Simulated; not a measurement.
# ReCs2Br6, HSE06: a self-consistent calculation at fixed positions

Program: an electronic-structure code (development build), plane waves with its own PAW datasets. The cell is a known structure type with other elements put in, then strained and with its atoms displaced. It was generated, and needn't be a real material.

## Input

Lengths are in Å, energies in eV and positions fractional. Keys for the starting density, mixing and convergence are left out.

```yaml
crystal:
  lattice:
    - [-0.044866, 4.9706, 4.962296]
    - [5.239682, -0.117537, 5.034968]
    - [5.209794, 5.013384, -0.08765]
  atoms:
    - { symbol: Re, position: [0.982478, 0.005874, 0.008305] }
    - { symbol: Cs, position: [0.23662, 0.24916, 0.268979] }
    - { symbol: Cs, position: [0.752386, 0.7471, 0.729265] }
    - { symbol: Br, position: [0.791477, 0.206857, 0.227045] }
    - { symbol: Br, position: [0.215143, 0.761567, 0.259366] }
    - { symbol: Br, position: [0.22637, 0.776475, 0.7666] }
    - { symbol: Br, position: [0.755372, 0.228983, 0.770772] }
    - { symbol: Br, position: [0.222212, 0.243873, 0.76017] }
    - { symbol: Br, position: [0.770423, 0.767291, 0.221734] }
kpoints:
  mp_grid: { grid: [2, 2, 2], shift: [0, 0, 0] }
magnetization:
  spin_polarized: false
scf:
  occupations: { method: fermi_dirac }
hamiltonian:
  pseudopotentials: { kind: paw }
  xc: hse06
basis:
  ecutwfc: 420
```

## Result

The hybrid ran on the mesh above. Its free energy and density were then corrected to a 3×3×3 mesh, by adding the change that a PBE run showed between the two meshes.

- Free energy: -38937.6582 eV per cell, -4326.4065 eV per atom (its zero depends on the PAW datasets)
- Valence electrons: 75
- k-points at the start of the run: 8
- Spin: not polarised

Electrons near each atom are the smooth valence density's integral over a sphere (radii in Å: Re 1.40, Cs 1.40, Br 1.40). The spheres may overlap, only waves up to 11 Å⁻¹ are summed, and the values aren't ionic charges.

| Atom | Electrons |
|---|---|
| Re 1 | 14.17 |
| Cs 2 | 6.71 |
| Cs 3 | 6.71 |
| Br 4 | 6.42 |
| Br 5 | 6.23 |
| Br 6 | 6.21 |
| Br 7 | 6.28 |
| Br 8 | 6.24 |
| Br 9 | 6.34 |

Long-wave Fourier components of the smooth valence density, as the integral over the cell of the density times exp(-iG·r), in electrons:

| h k l | d, Å | Re | Im |
|---|---|---|---|
| 0 1 0 | 5.988 | 16.9 | -0.25 |
| 0 0 1 | 5.942 | 14.0 | -0.50 |
| 1 0 0 | 5.870 | 18.4 | 1.30 |
| 1 1 1 | 5.803 | 16.8 | 0.41 |
| 0 1 1 | 5.247 | 11.2 | -2.45 |
| 1 0 1 | 5.048 | 10.3 | 0.69 |
| 1 1 0 | 5.040 | 10.5 | 1.66 |
| 1 -1 0 | 3.665 | 11.0 | 2.37 |
| 1 0 -1 | 3.641 | 10.5 | 4.05 |
| 1 2 1 | 3.629 | 10.8 | 0.23 |
| 0 1 -1 | 3.625 | 10.2 | 0.18 |
| 1 1 2 | 3.612 | 10.2 | 1.17 |
| 2 1 1 | 3.512 | 10.3 | 0.28 |
| 0 2 1 | 3.160 | 7.33 | -1.60 |

This state isn't known to be the ground state.
